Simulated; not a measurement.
# TiO3Eu, PBE +U: a self-consistent calculation at fixed positions

Program: an electronic-structure code (development build), plane waves with its own PAW datasets. The cell matches entry 2310755 of the Crystallography Open Database, at 1.006 times its volume per atom.

## Input

Lengths are in Å, energies in eV and positions fractional. Keys for the starting density, mixing and convergence are left out.

```yaml
crystal:
  lattice:
    - [3.91229879, 0.0, 0.0]
    - [0.0, 3.91229879, 0.0]
    - [0.0, 0.0, 3.91229879]
  atoms:
    - { symbol: Ti, position: [0.5, 0.5, 0.5], spin: 1.0 }
    - { symbol: O, position: [0.5, 0.5, 0.0] }
    - { symbol: O, position: [0.0, 0.5, 0.5] }
    - { symbol: O, position: [0.5, 0.0, 0.5] }
    - { symbol: Eu, position: [0.0, 0.0, 0.0], spin: -7.0 }
kpoints:
  mp_grid: { grid: [5, 5, 5], shift: [0.0, 0.0, 0.0] }
magnetization:
  spin_polarized: true
scf:
  occupations: { method: fermi_dirac, width: 0.1152 }
hamiltonian:
  pseudopotentials: { kind: paw }
  xc: pbe
  hubbard:
    projectors: all-electron-ortho-atomic
    sites:
      - { species: Eu, l: f, u_eff: 2.85 }
      - { species: Ti, l: d, u_eff: 1.23 }
basis:
  ecutwfc: 420
```

## Result

- Free energy: -12975.3823 eV per cell, -2595.0765 eV per atom (its zero depends on the PAW datasets)
- Energy extrapolated to zero smearing: -12975.3487 eV per cell
- Valence electrons: 47
- k-points at the start of the run: 10
- Spin: collinear
- Total spin moment of the cell: about -6.9 μB

Electrons near each atom are the smooth valence density's integral over a sphere (radii in Å: Ti 1.40, O 0.95, Eu 1.40). The spheres may overlap, only waves up to 11 Å⁻¹ are summed, and the values aren't ionic charges. The spin moments are the program's own, from other spheres that don't overlap.

| Atom | Electrons | Spin moment, μB |
|---|---|---|
| Ti 1 | 12.04 | -0.04 |
| O 2 | 5.74 | 0.02 |
| O 3 | 5.74 | 0.02 |
| O 4 | 5.74 | 0.02 |
| Eu 5 | 14.80 | -6.73 |

Long-wave Fourier components of the smooth valence density, as its integral over the cell times exp(-iG·r), in electrons:

| h k l | d, Å | Re | Im |
|---|---|---|---|
| 0 0 1 | 3.912 | -1.83 | 0.00 |
| 0 1 0 | 3.912 | -1.83 | 0.00 |
| 1 0 0 | 3.912 | -1.83 | 0.00 |
| 0 1 1 | 2.766 | 11.5 | 0.00 |
| 0 1 -1 | 2.766 | 11.5 | 0.00 |
| 1 0 1 | 2.766 | 11.5 | 0.00 |
| 1 0 -1 | 2.766 | 11.5 | 0.00 |
| 1 1 0 | 2.766 | 11.5 | 0.00 |
| 1 -1 0 | 2.766 | 11.5 | 0.00 |
| 1 1 1 | 2.259 | 12.4 | 0.00 |
| 1 1 -1 | 2.259 | 12.4 | 0.00 |
| 1 -1 1 | 2.259 | 12.4 | 0.00 |
| 1 -1 -1 | 2.259 | 12.4 | 0.00 |
| 0 0 2 | 1.956 | 19.3 | 0.00 |

This state isn't known to be the ground state.
